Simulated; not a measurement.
# Zn4Zr2, a composed functional: a self-consistent calculation at fixed positions

Program: an electronic-structure code (development build), plane waves with its own PAW datasets. The cell is a crystal's, with a point defect. It was generated, and needn't be a real material.

## Input

Lengths are in Å, energies in eV and positions fractional. Keys for the starting density, mixing and convergence are left out.

```yaml
crystal:
  lattice:
    - [-0.116018, 3.622614, 3.769177]
    - [3.714303, -0.003228, 3.656387]
    - [3.654399, 3.449921, 0.056676]
  atoms:
    - { symbol: Zn, position: [0.040384, 0.965401, 0.041949] }
    - { symbol: Zr, position: [0.184451, 0.30506, 0.185747] }
    - { symbol: Zr, position: [0.641646, 0.60559, 0.580042] }
    - { symbol: Zn, position: [0.09815, 0.607074, 0.686674] }
    - { symbol: Zn, position: [0.625491, 0.675967, 0.073257] }
    - { symbol: Zn, position: [0.64292, 0.129122, 0.631299] }
kpoints:
  mp_grid: { grid: [3, 3, 3], shift: [0, 0, 0] }
magnetization:
  spin_polarized: false
scf:
  occupations: { method: fermi_dirac }
hamiltonian:
  pseudopotentials: { kind: paw }
  xc: { exchange: pbe, correlation: pbe, exx: { coeff: 0.191 } }
basis:
  ecutwfc: 420
```

## Result

The hybrid ran on the mesh above. Its free energy and density were then corrected to a 4×4×5 mesh, by adding the change that a PBE run showed between the two meshes.

- Free energy: -21642.8768 eV per cell, -3607.1461 eV per atom (its zero depends on the PAW datasets)
- Valence electrons: 72
- k-points at the start of the run: 14
- Spin: not polarised

Electrons near each atom are the smooth valence density's integral over a sphere (radii in Å: Zn 1.40, Zr 1.40). The spheres may overlap, only waves up to 11 Å⁻¹ are summed, and the values aren't ionic charges.

| Atom | Electrons |
|---|---|
| Zn 1 | 11.28 |
| Zr 2 | 10.26 |
| Zr 3 | 10.44 |
| Zn 4 | 11.88 |
| Zn 5 | 11.89 |
| Zn 6 | 11.78 |

Long-wave Fourier components of the smooth valence density, as the integral over the cell of the density times exp(-iG·r), in electrons:

| h k l | d, Å | Re | Im |
|---|---|---|---|
| 1 0 0 | 4.373 | 2.63 | 5.55 |
| 0 1 0 | 4.195 | -4.95 | 7.37 |
| 1 1 1 | 4.193 | -13.3 | -7.20 |
| 0 0 1 | 4.100 | 3.91 | 5.90 |
| 0 1 1 | 3.739 | 3.00 | 2.08 |
| 1 1 0 | 3.681 | -2.09 | 1.24 |
| 1 0 1 | 3.532 | 2.26 | -8.18 |
| 1 0 -1 | 2.641 | 11.1 | -3.95 |
| 1 -1 0 | 2.631 | 7.20 | 1.41 |
| 2 1 1 | 2.610 | 12.5 | -3.92 |
| 1 2 1 | 2.606 | 15.8 | -2.79 |
| 1 1 2 | 2.508 | 12.4 | -10.7 |
| 0 1 -1 | 2.491 | 7.62 | 7.70 |
| 1 -1 -1 | 2.289 | 14.3 | 17.5 |

This state isn't known to be the ground state.
